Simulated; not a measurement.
# Os4Sm2, PBE: a self-consistent calculation at fixed positions

Program: an electronic-structure code (development build), plane waves with its own PAW datasets. The cell is a known structure type with other elements put in, at an estimated volume. It was generated, and needn't be a real material.

## Input

Lengths are in Å, energies in eV and positions fractional. Keys for the starting density, mixing and convergence are left out.

```yaml
crystal:
  lattice:
    - [0.0, 3.83608398, 3.83608398]
    - [3.83608398, 0.0, 3.83608398]
    - [3.83608398, 3.83608398, 0.0]
  atoms:
    - { symbol: Os, position: [0.625, 0.625, 0.625] }
    - { symbol: Os, position: [0.125, 0.625, 0.625] }
    - { symbol: Os, position: [0.625, 0.625, 0.125] }
    - { symbol: Os, position: [0.625, 0.125, 0.625] }
    - { symbol: Sm, position: [0.0, 0.0, 0.0] }
    - { symbol: Sm, position: [0.25, 0.25, 0.25] }
kpoints:
  mp_grid: { grid: [4, 4, 4], shift: [0.0, 0.0, 0.0] }
magnetization:
  spin_polarized: true
scf:
  occupations: { method: fermi_dirac }
hamiltonian:
  pseudopotentials: { kind: paw }
  xc: pbe
basis:
  ecutwfc: 420
```

## Result

- Free energy: -62027.4275 eV per cell, -10337.9046 eV per atom (its zero depends on the PAW datasets)
- Energy extrapolated to zero smearing: -62027.1545 eV per cell
- Valence electrons: 96
- k-points at the start of the run: 8
- Spin: collinear
- Total spin moment of the cell: about 9.6 μB

Electrons near each atom are the smooth valence density's integral over a sphere (radii in Å: Os 1.40, Sm 1.40). The spheres may overlap, only waves up to 11 Å⁻¹ are summed, and the values aren't ionic charges. The spin moments are the program's own, from other spheres that don't overlap.

| Atom | Electrons | Spin moment, μB |
|---|---|---|
| Os 1 | 14.88 | -0.34 |
| Os 2 | 14.88 | -0.34 |
| Os 3 | 14.88 | -0.34 |
| Os 4 | 14.88 | -0.34 |
| Sm 5 | 13.87 | 5.41 |
| Sm 6 | 13.87 | 5.41 |

Long-wave Fourier components of the smooth valence density, as the integral over the cell of the density times exp(-iG·r), in electrons:

| h k l | d, Å | Re | Im |
|---|---|---|---|
| 0 1 0 | 4.429 | -5.50 | 5.50 |
| 1 0 0 | 4.429 | -5.50 | 5.50 |
| 0 0 1 | 4.429 | -5.50 | 5.50 |
| 1 1 1 | 4.429 | -5.50 | -5.50 |
| 0 1 -1 | 2.712 | 15.5 | 0.00 |
| 1 0 -1 | 2.712 | 15.5 | 0.00 |
| 1 2 1 | 2.712 | 15.5 | 0.00 |
| 1 -1 0 | 2.712 | 15.5 | 0.00 |
| 2 1 1 | 2.712 | 15.5 | 0.00 |
| 1 1 2 | 2.712 | 15.5 | 0.00 |
| 0 2 1 | 2.313 | 15.6 | 15.6 |
| 1 2 0 | 2.313 | 15.6 | 15.6 |
| 2 0 1 | 2.313 | 15.6 | 15.6 |
| 2 1 0 | 2.313 | 15.6 | 15.6 |

This state isn't known to be the ground state. An open f shell has many self-consistent states, and a run often ends in a higher one.
